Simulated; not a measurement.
# O8Cd2Ag4Ge2, LDA: a self-consistent calculation at fixed positions

Program: an electronic-structure code (development build), plane waves with its own PAW datasets. The cell is a known structure type with other elements put in, then strained and with its atoms displaced. It was generated, and needn't be a real material.

## Input

Lengths are in Å, energies in eV and positions fractional. Keys for the starting density, mixing and convergence are left out.

```yaml
crystal:
  lattice:
    - [7.365201, -0.072496, -0.001708]
    - [-0.057068, 5.877701, -0.05343]
    - [0.023087, -0.052629, 5.677244]
  atoms:
    - { symbol: O, position: [0.269867, 0.777831, 0.331584] }
    - { symbol: O, position: [0.760974, 0.219375, 0.841366] }
    - { symbol: Cd, position: [0.019494, 0.185897, 0.992532] }
    - { symbol: Cd, position: [0.511526, 0.812449, 0.495752] }
    - { symbol: O, position: [0.738149, 0.634006, 0.433322] }
    - { symbol: O, position: [0.239883, 0.34807, 0.925703] }
    - { symbol: O, position: [0.533352, 0.102382, 0.384223] }
    - { symbol: O, position: [0.033523, 0.897811, 0.890696] }
    - { symbol: Ag, position: [0.759391, 0.6962, 0.990444] }
    - { symbol: Ag, position: [0.257069, 0.301832, 0.508545] }
    - { symbol: Ge, position: [0.25021, 0.682708, 0.002586] }
    - { symbol: Ge, position: [0.755401, 0.32132, 0.508131] }
    - { symbol: O, position: [0.937901, 0.171751, 0.331602] }
    - { symbol: O, position: [0.422954, 0.827611, 0.830532] }
    - { symbol: Ag, position: [0.500203, 0.198968, 0.005096] }
    - { symbol: Ag, position: [0.999685, 0.792427, 0.517713] }
kpoints:
  mp_grid: { grid: [3, 3, 3], shift: [0.5, 0.0, 0.5] }
magnetization:
  spin_polarized: false
scf:
  occupations: { method: fermi_dirac }
  lower_state_search: "off"
hamiltonian:
  pseudopotentials: { kind: paw }
  xc: lda
basis:
  ecutwfc: 420
```

## Result

- Free energy: -58927.5466 eV per cell, -3682.9717 eV per atom (its zero depends on the PAW datasets)
- Energy extrapolated to zero smearing: -58927.5074 eV per cell
- Valence electrons: 192
- k-points at the start of the run: 14
- Spin: not polarised

Electrons near each atom are the smooth valence density's integral over a sphere (radii in Å: O 0.95, Cd 1.40, Ag 1.40, Ge 1.40). The spheres may overlap, only waves up to 11 Å⁻¹ are summed, and the values aren't ionic charges.

| Atom | Electrons |
|---|---|
| O 1 | 5.57 |
| O 2 | 5.55 |
| Cd 3 | 19.79 |
| Cd 4 | 19.59 |
| O 5 | 5.61 |
| O 6 | 5.63 |
| O 7 | 5.63 |
| O 8 | 5.68 |
| Ag 9 | 17.77 |
| Ag 10 | 17.79 |
| Ge 11 | 13.36 |
| Ge 12 | 13.26 |
| O 13 | 5.58 |
| O 14 | 5.64 |
| Ag 15 | 18.04 |
| Ag 16 | 18.02 |

Long-wave Fourier components of the smooth valence density, as its integral over the cell times exp(-iG·r), in electrons:

| h k l | d, Å | Re | Im |
|---|---|---|---|
| 1 0 0 | 7.364 | 0.43 | -1.35 |
| 0 1 0 | 5.876 | 11.6 | 0.03 |
| 0 0 1 | 5.676 | 0.35 | 3.89 |
| 1 -1 0 | 4.637 | 3.65 | 1.53 |
| 1 1 0 | 4.550 | -5.19 | -4.18 |
| 1 0 1 | 4.504 | 7.16 | 0.31 |
| 1 0 -1 | 4.488 | 6.91 | -5.65 |
| 0 1 -1 | 4.121 | 1.99 | -12.6 |
| 0 1 1 | 4.046 | 1.34 | -13.2 |
| 2 0 0 | 3.682 | 4.69 | 1.99 |
| 1 -1 1 | 3.621 | 6.93 | 5.50 |
| 1 1 -1 | 3.571 | 8.37 | 2.51 |
| 1 -1 -1 | 3.562 | 6.49 | -1.86 |
| 1 1 1 | 3.530 | 4.14 | 4.24 |

This state isn't known to be the ground state.
